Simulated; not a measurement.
# Si2Se2Hf2, r2SCAN: a self-consistent calculation at fixed positions

Program: an electronic-structure code (development build), plane waves with its own PAW datasets. The cell is a known structure type with other elements put in, at an estimated volume. It was generated, and needn't be a real material.

## Input

Lengths are in Å, energies in eV and positions fractional. Keys for the starting density, mixing and convergence are left out.

```yaml
crystal:
  lattice:
    - [3.582823, 0.0, 0.0]
    - [0.0, 3.582823, 0.0]
    - [0.0, 0.0, 8.142779]
  atoms:
    - { symbol: Si, position: [0.0, 0.0, 0.0] }
    - { symbol: Si, position: [0.5, 0.5, 0.0] }
    - { symbol: Se, position: [0.0, 0.5, 0.615] }
    - { symbol: Se, position: [0.5, 0.0, 0.385] }
    - { symbol: Hf, position: [0.0, 0.5, 0.269] }
    - { symbol: Hf, position: [0.5, 0.0, 0.731] }
kpoints:
  mp_grid: { grid: [5, 5, 3], shift: [0.5, 0.5, 0.5] }
magnetization:
  spin_polarized: false
scf:
  occupations: { method: methfessel_paxton, width: 0.0148 }
  lower_state_search: "off"
hamiltonian:
  pseudopotentials: { kind: paw }
  xc: r2scan
basis:
  ecutwfc: 500
```

## Result

- Free energy: -43706.7979 eV per cell, -7284.4663 eV per atom (its zero depends on the PAW datasets)
- Energy extrapolated to zero smearing: -43706.7979 eV per cell
- Valence electrons: 92
- k-points at the start of the run: 12
- Spin: not polarised

Electrons near each atom are the smooth valence density's integral over a sphere (radii in Å: Si 1.40, Se 1.40, Hf 1.40). The spheres may overlap, only waves up to 11 Å⁻¹ are summed, and the values aren't ionic charges.

| Atom | Electrons |
|---|---|
| Si 1 | 3.56 |
| Si 2 | 3.56 |
| Se 3 | 15.40 |
| Se 4 | 15.40 |
| Hf 5 | 24.05 |
| Hf 6 | 24.05 |

Long-wave Fourier components of the smooth valence density, as its integral over the cell times exp(-iG·r), in electrons:

| h k l | d, Å | Re | Im |
|---|---|---|---|
| 0 0 1 | 8.143 | -21.6 | 0.00 |
| 0 0 2 | 4.071 | -32.5 | 0.00 |
| 0 1 1 | 3.279 | 0.00 | 21.2 |
| 0 1 -1 | 3.279 | 0.00 | -21.2 |
| 1 0 1 | 3.279 | 0.00 | -21.2 |
| 1 0 -1 | 3.279 | 0.00 | 21.2 |
| 0 0 3 | 2.714 | 24.1 | 0.00 |
| 0 1 2 | 2.690 | 0.00 | 12.6 |
| 0 1 -2 | 2.690 | 0.00 | -12.6 |
| 1 0 2 | 2.690 | 0.00 | -12.6 |
| 1 0 -2 | 2.690 | 0.00 | 12.6 |
| 1 1 0 | 2.533 | -48.9 | 0.00 |
| 1 -1 0 | 2.533 | -48.9 | 0.00 |
| 1 1 1 | 2.419 | 18.4 | 0.00 |

This state isn't known to be the ground state.
